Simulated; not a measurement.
# Ba2PdO3, PBE with spin-orbit coupling: a self-consistent calculation at fixed positions

Program: an electronic-structure code (development build), plane waves with its own PAW datasets. The cell is strained, with displaced atoms. It was generated, and needn't be a real material.

## Input

Lengths are in Å, energies in eV and positions fractional. Keys for the starting density, mixing and convergence are left out.

```yaml
crystal:
  lattice:
    - [0.040714, 0.016128, 3.857668]
    - [0.000208, -4.156125, -0.017153]
    - [6.541137, 2.069659, -1.849495]
  atoms:
    - { symbol: Ba, position: [0.355568, 0.360008, 0.714331] }
    - { symbol: Ba, position: [0.668554, 0.679325, 0.268349] }
    - { symbol: Pd, position: [0.993001, 0.00732, 0.997413], spin: 1, spin_axis: [0.92055, 0.29127, -0.26028] }
    - { symbol: O, position: [0.975159, 0.524963, 0.002275] }
    - { symbol: O, position: [0.119196, 0.143644, 0.293608] }
    - { symbol: O, position: [0.851394, 0.88138, 0.69059] }
kpoints:
  mp_grid: { grid: [5, 5, 3], shift: [0.5, 0.5, 0.5] }
magnetization:
  noncollinear: true
  spin_orbit: true
scf:
  occupations: { method: fermi_dirac }
hamiltonian:
  pseudopotentials: { kind: paw_fr }
  xc: pbe
basis:
  ecutwfc: 420
```

## Result

- Free energy: -20589.7631 eV per cell, -3431.6272 eV per atom (its zero depends on the PAW datasets)
- Energy extrapolated to zero smearing: -20589.7520 eV per cell
- Valence electrons: 56
- k-points at the start of the run: 75
- Spin: spinor wavefunctions, with every site's spin moment under 0.01 μB

Electrons near each atom are the smooth valence density's integral over a sphere (radii in Å: Ba 1.40, Pd 1.40, O 0.95). The spheres may overlap, only waves up to 11 Å⁻¹ are summed, and the values aren't ionic charges.

| Atom | Electrons |
|---|---|
| Ba 1 | 7.43 |
| Ba 2 | 7.49 |
| Pd 3 | 17.67 |
| O 4 | 5.69 |
| O 5 | 5.65 |
| O 6 | 5.61 |

Long-wave Fourier components of the smooth valence density, as its integral over the cell times exp(-iG·r), in electrons:

| h k l | d, Å | Re | Im |
|---|---|---|---|
| 0 0 1 | 6.561 | 15.7 | -0.15 |
| 0 1 0 | 3.962 | 10.1 | 0.35 |
| 0 1 -1 | 3.962 | 5.98 | 0.58 |
| 1 0 0 | 3.722 | 19.6 | 2.42 |
| 1 0 -1 | 3.679 | 16.3 | 2.30 |
| 0 0 2 | 3.280 | 1.79 | -1.31 |
| 0 1 1 | 3.013 | 5.26 | 0.24 |
| 0 1 -2 | 3.012 | 3.61 | -0.01 |
| 1 0 1 | 2.924 | 13.5 | 0.04 |
| 1 0 -2 | 2.863 | 11.7 | 0.07 |
| 1 -1 0 | 2.839 | 21.6 | 1.44 |
| 1 1 -1 | 2.815 | 20.8 | -2.04 |
| 1 -1 1 | 2.620 | 2.79 | -0.82 |
| 1 1 0 | 2.602 | 3.28 | 0.35 |

This state isn't known to be the ground state.
